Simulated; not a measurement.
# Br6Sn2Cs2, r2SCAN: a self-consistent calculation at fixed positions

Program: an electronic-structure code (development build), plane waves with its own PAW datasets. The cell is a slab in vacuum. It was generated, and needn't be a real material.

## Input

Lengths are in Å, energies in eV and positions fractional. Keys for the starting density, mixing and convergence are left out.

```yaml
crystal:
  lattice:
    - [8.062477, 0.0, 0.0]
    - [-0.079579, 6.779951, 0.0]
    - [0.0, 0.0, 14.794389]
  atoms:
    - { symbol: Br, position: [0.792221, 0.271374, 0.106822] }
    - { symbol: Br, position: [0.050442, 0.755775, 0.178357] }
    - { symbol: Br, position: [0.2828, 0.256972, 0.10969] }
    - { symbol: Br, position: [0.794797, 0.724095, 0.410257] }
    - { symbol: Br, position: [0.560859, 0.229452, 0.337942] }
    - { symbol: Br, position: [0.323121, 0.74513, 0.405736] }
    - { symbol: Sn, position: [0.035492, 0.988031, 0.034397] }
    - { symbol: Sn, position: [0.052966, 0.499957, 0.042802] }
    - { symbol: Cs, position: [0.549509, 0.735824, 0.186871] }
    - { symbol: Cs, position: [0.056073, 0.231746, 0.331393] }
kpoints:
  mp_grid: { grid: [3, 3, 1], shift: [0.0, 0.5, 0.0] }
magnetization:
  spin_polarized: false
scf:
  occupations: { method: fermi_dirac }
  lower_state_search: "off"
hamiltonian:
  pseudopotentials: { kind: paw }
  xc: r2scan
basis:
  ecutwfc: 500
```

## Result

- Free energy: -40213.1209 eV per cell, -4021.3121 eV per atom (its zero depends on the PAW datasets)
- Energy extrapolated to zero smearing: -40212.9437 eV per cell
- Valence electrons: 88
- k-points at the start of the run: 5
- Spin: not polarised

Electrons near each atom are the smooth valence density's integral over a sphere (radii in Å: Br 1.40, Sn 1.40, Cs 1.40). The spheres may overlap, only waves up to 11 Å⁻¹ are summed, and the values aren't ionic charges.

| Atom | Electrons |
|---|---|
| Br 1 | 6.05 |
| Br 2 | 6.11 |
| Br 3 | 6.08 |
| Br 4 | 5.92 |
| Br 5 | 5.95 |
| Br 6 | 5.93 |
| Sn 7 | 12.03 |
| Sn 8 | 12.09 |
| Cs 9 | 6.66 |
| Cs 10 | 6.66 |

Long-wave Fourier components of the smooth valence density, as its integral over the cell times exp(-iG·r), in electrons:

| h k l | d, Å | Re | Im |
|---|---|---|---|
| 0 0 1 | 14.794 | 23.4 | -49.5 |
| 1 0 0 | 8.062 | 23.3 | -6.35 |
| 0 0 2 | 7.397 | 14.2 | -10.1 |
| 1 0 1 | 7.079 | 22.3 | -11.9 |
| 1 0 -1 | 7.079 | 25.3 | -1.98 |
| 0 1 0 | 6.780 | -1.12 | 1.02 |
| 0 1 1 | 6.163 | -0.84 | -5.69 |
| 0 1 -1 | 6.163 | -0.46 | -7.49 |
| 1 0 2 | 5.450 | 16.3 | -15.9 |
| 1 0 -2 | 5.450 | 22.8 | 5.79 |
| 1 -1 0 | 5.219 | 0.99 | 1.28 |
| 1 1 0 | 5.159 | 0.33 | -1.56 |
| 0 1 2 | 4.998 | -2.15 | 3.41 |
| 0 1 -2 | 4.998 | 1.05 | -1.37 |

This state isn't known to be the ground state.
